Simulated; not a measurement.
# Ba4Sb4Li4, PBE: a self-consistent calculation at fixed positions

Program: an electronic-structure code (development build), plane waves with its own PAW datasets. The cell is disordered. It was generated, and needn't be a real material.

## Input

Lengths are in Å, energies in eV and positions fractional. Keys for the starting density, mixing and convergence are left out.

```yaml
crystal:
  lattice:
    - [6.913107, 0.212369, 4.468446]
    - [-0.599815, 7.731728, 0.08801]
    - [-1.599626, -0.225316, 6.566416]
  atoms:
    - { symbol: Ba, position: [0.361625, 0.006674, 0.841059] }
    - { symbol: Ba, position: [0.219109, 0.805233, 0.396226] }
    - { symbol: Ba, position: [0.460648, 0.499849, 0.756953] }
    - { symbol: Ba, position: [0.968859, 0.537154, 0.888791] }
    - { symbol: Sb, position: [0.172059, 0.394704, 0.229986] }
    - { symbol: Sb, position: [0.946389, 0.00073, 0.851921] }
    - { symbol: Sb, position: [0.855108, 0.578763, 0.412407] }
    - { symbol: Sb, position: [0.627186, 0.799822, 0.053015] }
    - { symbol: Li, position: [0.89387, 0.245932, 0.564298] }
    - { symbol: Li, position: [0.763856, 0.913141, 0.567437] }
    - { symbol: Li, position: [0.405327, 0.198641, 0.364768] }
    - { symbol: Li, position: [0.663276, 0.22734, 0.974979] }
kpoints:
  mp_grid: { grid: [3, 3, 3], shift: [0.5, 0.0, 0.5] }
magnetization:
  spin_polarized: false
scf:
  occupations: { method: fermi_dirac }
  lower_state_search: "off"
hamiltonian:
  pseudopotentials: { kind: paw }
  xc: pbe
basis:
  ecutwfc: 420
```

## Result

- Free energy: -50558.6661 eV per cell, -4213.2222 eV per atom (its zero depends on the PAW datasets)
- Energy extrapolated to zero smearing: -50558.5384 eV per cell
- Valence electrons: 112
- k-points at the start of the run: 14
- Spin: not polarised

Electrons near each atom are the smooth valence density's integral over a sphere (radii in Å: Ba 1.40, Sb 1.40, Li 1.40). The spheres may overlap, only waves up to 11 Å⁻¹ are summed, and the values aren't ionic charges.

| Atom | Electrons |
|---|---|
| Ba 1 | 7.40 |
| Ba 2 | 7.41 |
| Ba 3 | 7.40 |
| Ba 4 | 7.40 |
| Sb 5 | 13.12 |
| Sb 6 | 13.12 |
| Sb 7 | 13.17 |
| Sb 8 | 13.09 |
| Li 9 | 2.61 |
| Li 10 | 2.53 |
| Li 11 | 2.47 |
| Li 12 | 2.53 |

Long-wave Fourier components of the smooth valence density, as the integral over the cell of the density times exp(-iG·r), in electrons:

| h k l | d, Å | Re | Im |
|---|---|---|---|
| 1 0 0 | 7.776 | 13.4 | 3.54 |
| 0 1 0 | 7.751 | -6.65 | 13.9 |
| 0 0 1 | 6.389 | 11.1 | 0.94 |
| 1 0 1 | 5.992 | -16.0 | 1.65 |
| 1 -1 0 | 5.584 | 6.56 | 5.71 |
| 1 1 0 | 5.399 | -19.9 | -2.26 |
| 0 1 1 | 4.948 | 14.8 | 19.1 |
| 0 1 -1 | 4.912 | 11.9 | -16.1 |
| 1 -1 1 | 4.785 | 14.8 | 27.0 |
| 1 1 1 | 4.698 | -4.62 | 26.5 |
| 1 0 -1 | 4.295 | 0.42 | 4.47 |
| 2 0 1 | 3.944 | -7.12 | 6.83 |
| 2 0 0 | 3.888 | 1.36 | 7.22 |
| 0 2 0 | 3.876 | 16.2 | 7.90 |

This state isn't known to be the ground state.
